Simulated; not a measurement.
# Tl3La3Mg3, a composed functional: a self-consistent calculation at fixed positions

Program: an electronic-structure code (development build), plane waves with its own PAW datasets. The cell is a known structure type with other elements put in, then strained and with its atoms displaced. It was generated, and needn't be a real material.

## Input

Lengths are in Å, energies in eV and positions fractional. Keys for the starting density, mixing and convergence are left out.

```yaml
crystal:
  lattice:
    - [3.909773, 6.674245, -0.052819]
    - [-3.877878, 6.65583, -0.064836]
    - [0.007363, -0.041621, 4.737955]
  atoms:
    - { symbol: Tl, position: [0.330094, 0.325259, 0.494691] }
    - { symbol: Tl, position: [0.655441, 0.681893, 0.524882] }
    - { symbol: La, position: [0.574374, 0.441589, 0.977281] }
    - { symbol: La, position: [0.442232, 0.008732, 0.969836] }
    - { symbol: La, position: [0.996331, 0.571334, 0.009533] }
    - { symbol: Tl, position: [0.020576, 0.979264, 0.979036] }
    - { symbol: Mg, position: [0.236426, 0.785347, 0.513061] }
    - { symbol: Mg, position: [0.738989, 0.013741, 0.525142] }
    - { symbol: Mg, position: [0.014781, 0.266623, 0.528325] }
kpoints:
  mp_grid: { grid: [2, 2, 2], shift: [0, 0, 0] }
magnetization:
  spin_polarized: false
scf:
  occupations: { method: fermi_dirac, width: 0.0155 }
hamiltonian:
  pseudopotentials: { kind: paw }
  xc: { preset: r2scan0, exx: 0.253 }
basis:
  ecutwfc: 500
```

## Result

The hybrid ran on the mesh above. Its free energy and density were then corrected to a 3×3×4 mesh, by adding the change that an r2SCAN run showed between the two meshes.

- Free energy: -58944.1185 eV per cell, -6549.3465 eV per atom (its zero depends on the PAW datasets)
- Valence electrons: 102
- k-points at the start of the run: 8
- Spin: not polarised

Electrons near each atom are the smooth valence density's integral over a sphere (radii in Å: Tl 1.40, La 1.40, Mg 1.40). The spheres may overlap, only waves up to 11 Å⁻¹ are summed, and the values aren't ionic charges.

| Atom | Electrons |
|---|---|
| Tl 1 | 11.59 |
| Tl 2 | 11.61 |
| La 3 | 8.10 |
| La 4 | 8.17 |
| La 5 | 8.13 |
| Tl 6 | 11.47 |
| Mg 7 | 8.93 |
| Mg 8 | 8.92 |
| Mg 9 | 8.95 |

Long-wave Fourier components of the smooth valence density, as its integral over the cell times exp(-iG·r), in electrons:

| h k l | d, Å | Re | Im |
|---|---|---|---|
| 1 0 0 | 6.738 | 1.37 | -1.84 |
| 0 1 0 | 6.710 | 4.21 | 0.91 |
| 1 1 0 | 6.664 | -1.18 | -1.27 |
| 0 0 1 | 4.737 | -14.3 | 7.95 |
| 1 -1 0 | 3.894 | 11.0 | 3.17 |
| 1 1 -1 | 3.894 | 4.75 | 0.05 |
| 0 1 -1 | 3.891 | 3.23 | -0.66 |
| 1 0 -1 | 3.887 | 7.12 | 1.05 |
| 2 1 0 | 3.867 | 10.5 | -6.97 |
| 1 0 1 | 3.864 | 3.68 | 0.65 |
| 1 2 0 | 3.851 | 15.1 | 11.5 |
| 0 1 1 | 3.849 | 2.57 | 4.45 |
| 1 1 1 | 3.829 | 9.00 | 2.17 |
| 2 0 0 | 3.369 | 3.99 | -6.78 |

This state isn't known to be the ground state.
